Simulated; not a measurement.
# CeAgZn2, a composed functional +U: a self-consistent calculation at fixed positions

Program: an electronic-structure code (development build), plane waves with its own PAW datasets. The cell is a known structure type with other elements put in, then strained and with its atoms displaced. It was generated, and needn't be a real material.

## Input

Lengths are in Å, energies in eV and positions fractional. Keys for the starting density, mixing and convergence are left out.

```yaml
crystal:
  lattice:
    - [-0.120054, 3.600999, 3.52676]
    - [3.57616, -0.109581, 3.516286]
    - [3.572746, 3.587111, -0.106167]
  atoms:
    - { symbol: Ce, position: [0.555183, 0.507217, 0.535116] }
    - { symbol: Ag, position: [0.055848, 0.992297, 0.020617] }
    - { symbol: Zn, position: [0.230418, 0.298619, 0.244848] }
    - { symbol: Zn, position: [0.64034, 0.812601, 0.82514] }
kpoints:
  mp_grid: { grid: [4, 4, 4], shift: [0.5, 0.5, 0.5] }
magnetization:
  spin_polarized: false
scf:
  occupations: { method: fermi_dirac }
hamiltonian:
  pseudopotentials: { kind: paw }
  xc: { exchange: { rpbe: 0.26, b88: 0.74 }, correlation: lda }
  hubbard: { projectors: atomic, sites: [{ species: Ce, l: f, u_eff: 3.74 }] }
basis:
  ecutwfc: 420
```

## Result

- Free energy: -21042.0003 eV per cell, -5260.5001 eV per atom (its zero depends on the PAW datasets)
- Energy extrapolated to zero smearing: -21041.9040 eV per cell
- Valence electrons: 55
- k-points at the start of the run: 32
- Spin: not polarised

Electrons near each atom are the smooth valence density's integral over a sphere (radii in Å: Ce 1.40, Ag 1.40, Zn 1.40). The spheres may overlap, only waves up to 11 Å⁻¹ are summed, and the values aren't ionic charges.

| Atom | Electrons |
|---|---|
| Ce 1 | 9.36 |
| Ag 2 | 18.03 |
| Zn 3 | 11.16 |
| Zn 4 | 11.26 |

Eigenvalues of the Hubbard occupation matrices (for one spin):

- Ce 1 4f: 0.01 0.01 0.01 0.01 0.01 0.01 0.55

Long-wave Fourier components of the smooth valence density, as its integral over the cell times exp(-iG·r), in electrons:

| h k l | d, Å | Re | Im |
|---|---|---|---|
| 1 0 0 | 4.232 | 2.68 | -5.00 |
| 0 1 0 | 4.215 | 9.04 | 0.74 |
| 0 0 1 | 4.213 | 13.1 | -1.49 |
| 1 1 1 | 4.050 | 7.90 | -2.34 |
| 1 0 1 | 3.646 | -0.53 | -13.4 |
| 0 1 1 | 3.631 | 5.03 | 6.87 |
| 1 1 0 | 3.572 | 1.02 | -7.49 |
| 1 -1 0 | 2.619 | 24.5 | 4.64 |
| 1 0 -1 | 2.590 | 25.1 | 4.89 |
| 0 1 -1 | 2.587 | 29.4 | 0.62 |
| 1 1 2 | 2.530 | 25.1 | -13.7 |
| 2 1 1 | 2.518 | 23.8 | -6.85 |
| 1 2 1 | 2.506 | 25.8 | -13.4 |
| 1 -1 1 | 2.225 | 5.33 | -4.17 |

This state isn't known to be the ground state.
